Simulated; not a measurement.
# Tl3Lu, PBE0: a self-consistent calculation at fixed positions

Program: an electronic-structure code (development build), plane waves with its own PAW datasets. The cell is strained, with displaced atoms. It was generated, and needn't be a real material.

## Input

Lengths are in Å, energies in eV and positions fractional. Keys for the starting density, mixing and convergence are left out.

```yaml
crystal:
  lattice:
    - [4.549286, 0.028478, -0.099227]
    - [0.028478, 4.667004, 0.005913]
    - [-0.099227, 0.005913, 4.630937]
  atoms:
    - { symbol: Tl, position: [0.985799, 0.443153, 0.505467] }
    - { symbol: Tl, position: [0.537226, 0.973703, 0.522008] }
    - { symbol: Tl, position: [0.482184, 0.511026, 0.037296] }
    - { symbol: Lu, position: [0.029697, 0.024315, 0.982326] }
kpoints:
  mp_grid: { grid: [2, 2, 2], shift: [0, 0, 0] }
magnetization:
  spin_polarized: false
scf:
  occupations: { method: fermi_dirac }
hamiltonian:
  pseudopotentials: { kind: paw }
  xc: pbe0
basis:
  ecutwfc: 420
```

## Result

The hybrid ran on the mesh above. Its free energy and density were then corrected to a 4×4×4 mesh, by adding the change that a PBE run showed between the two meshes.

- Free energy: -49064.2148 eV per cell, -12266.0537 eV per atom (its zero depends on the PAW datasets)
- Valence electrons: 64
- k-points at the start of the run: 8
- Spin: not polarised

Electrons near each atom are the smooth valence density's integral over a sphere (radii in Å: Tl 1.40, Lu 1.40). The spheres may overlap, only waves up to 11 Å⁻¹ are summed, and the values aren't ionic charges.

| Atom | Electrons |
|---|---|
| Tl 1 | 11.42 |
| Tl 2 | 11.40 |
| Tl 3 | 11.39 |
| Lu 4 | 22.81 |

Long-wave Fourier components of the smooth valence density, as its integral over the cell times exp(-iG·r), in electrons:

| h k l | d, Å | Re | Im |
|---|---|---|---|
| 0 1 0 | 4.667 | 11.3 | -4.32 |
| 0 0 1 | 4.628 | 10.7 | 1.74 |
| 1 0 0 | 4.546 | 10.9 | -1.84 |
| 1 0 -1 | 3.315 | 10.0 | -9.59 |
| 0 1 1 | 3.291 | 10.3 | 3.71 |
| 0 1 -1 | 3.281 | 9.60 | -5.34 |
| 1 1 0 | 3.277 | 10.1 | -8.41 |
| 1 -1 0 | 3.236 | 11.0 | 5.66 |
| 1 0 1 | 3.175 | 9.73 | -3.50 |
| 1 1 -1 | 2.712 | 31.9 | -2.07 |
| 1 -1 -1 | 2.694 | 33.2 | -2.83 |
| 1 1 1 | 2.638 | 32.3 | -3.55 |
| 1 -1 1 | 2.612 | 32.0 | -3.81 |
| 0 2 0 | 2.333 | 27.1 | -0.16 |

This state isn't known to be the ground state.
